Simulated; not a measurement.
# Br4Fe4F12, r2SCAN: a self-consistent calculation at fixed positions

Program: an electronic-structure code (development build), plane waves with its own PAW datasets. The cell is a slab in vacuum. It was generated, and needn't be a real material.

## Input

Lengths are in Å, energies in eV and positions fractional. Keys for the starting density, mixing and convergence are left out.

```yaml
crystal:
  lattice:
    - [3.210963, 0.0, 0.0]
    - [1.737324, 5.403117, 0.0]
    - [0.0, 0.0, 24.087037]
  atoms:
    - { symbol: Br, position: [0.678314, 0.508018, 0.13534] }
    - { symbol: Br, position: [0.743037, 0.516885, 0.449916] }
    - { symbol: Br, position: [0.229585, 0.487543, 0.297042] }
    - { symbol: Br, position: [0.232636, 0.462348, 0.621422] }
    - { symbol: Fe, position: [0.916293, 0.003886, 0.214023] }
    - { symbol: Fe, position: [0.942845, 0.939479, 0.525936] }
    - { symbol: Fe, position: [0.007938, 0.993516, 0.045064] }
    - { symbol: Fe, position: [0.895062, 0.013823, 0.366686] }
    - { symbol: F, position: [0.067683, 0.810537, 0.135763] }
    - { symbol: F, position: [0.927852, 0.840646, 0.45407] }
    - { symbol: F, position: [0.867699, 0.176137, 0.296248] }
    - { symbol: F, position: [0.798685, 0.150094, 0.620229] }
    - { symbol: F, position: [0.604316, 0.75968, 0.23017] }
    - { symbol: F, position: [0.594621, 0.700462, 0.55504] }
    - { symbol: F, position: [0.407132, 0.283854, 0.062751] }
    - { symbol: F, position: [0.332711, 0.230066, 0.385579] }
    - { symbol: F, position: [0.297527, 0.290924, 0.188834] }
    - { symbol: F, position: [0.318042, 0.246604, 0.521055] }
    - { symbol: F, position: [0.580213, 0.770996, 0.034227] }
    - { symbol: F, position: [0.536099, 0.727081, 0.354909] }
kpoints:
  mp_grid: { grid: [6, 4, 1], shift: [0.5, 0.0, 0.0] }
magnetization:
  spin_polarized: false
scf:
  occupations: { method: fermi_dirac, width: 0.011 }
  lower_state_search: "off"
hamiltonian:
  pseudopotentials: { kind: paw }
  xc: r2scan
basis:
  ecutwfc: 500
```

## Result

- Free energy: -38807.1387 eV per cell, -1940.3569 eV per atom (its zero depends on the PAW datasets)
- Energy extrapolated to zero smearing: -38807.1351 eV per cell
- Valence electrons: 176
- k-points at the start of the run: 12
- Spin: not polarised

Electrons near each atom are the smooth valence density's integral over a sphere (radii in Å: Br 1.40, Fe 1.40, F 0.96). The spheres may overlap, only waves up to 11 Å⁻¹ are summed, and the values aren't ionic charges.

| Atom | Electrons |
|---|---|
| Br 1 | 5.78 |
| Br 2 | 5.86 |
| Br 3 | 5.83 |
| Br 4 | 5.73 |
| Fe 5 | 15.07 |
| Fe 6 | 15.27 |
| Fe 7 | 15.08 |
| Fe 8 | 15.44 |
| F 9 | 6.63 |
| F 10 | 6.72 |
| F 11 | 6.70 |
| F 12 | 6.56 |
| F 13 | 6.67 |
| F 14 | 6.65 |
| F 15 | 6.64 |
| F 16 | 6.70 |
| F 17 | 6.64 |
| F 18 | 6.62 |
| F 19 | 6.70 |
| F 20 | 6.64 |

Long-wave Fourier components of the smooth valence density, as its integral over the cell times exp(-iG·r), in electrons:

| h k l | d, Å | Re | Im |
|---|---|---|---|
| 0 0 1 | 24.087 | -31.9 | -71.8 |
| 0 0 2 | 12.043 | 21.6 | -23.4 |
| 0 0 3 | 8.029 | -1.43 | -1.82 |
| 0 0 4 | 6.022 | 2.89 | -24.6 |
| 0 1 0 | 5.403 | 42.8 | 3.75 |
| 0 1 1 | 5.272 | -1.50 | -19.0 |
| 0 1 -1 | 5.272 | -5.89 | 22.1 |
| 0 1 2 | 4.930 | 10.8 | 10.4 |
| 0 1 -2 | 4.930 | 9.47 | 9.92 |
| 0 0 5 | 4.817 | 16.8 | -1.94 |
| 0 1 3 | 4.483 | 5.46 | -13.2 |
| 0 1 -3 | 4.483 | -0.47 | -8.59 |
| 0 1 4 | 4.022 | 12.0 | 0.84 |
| 0 1 -4 | 4.022 | 13.0 | 20.5 |

This state isn't known to be the ground state.
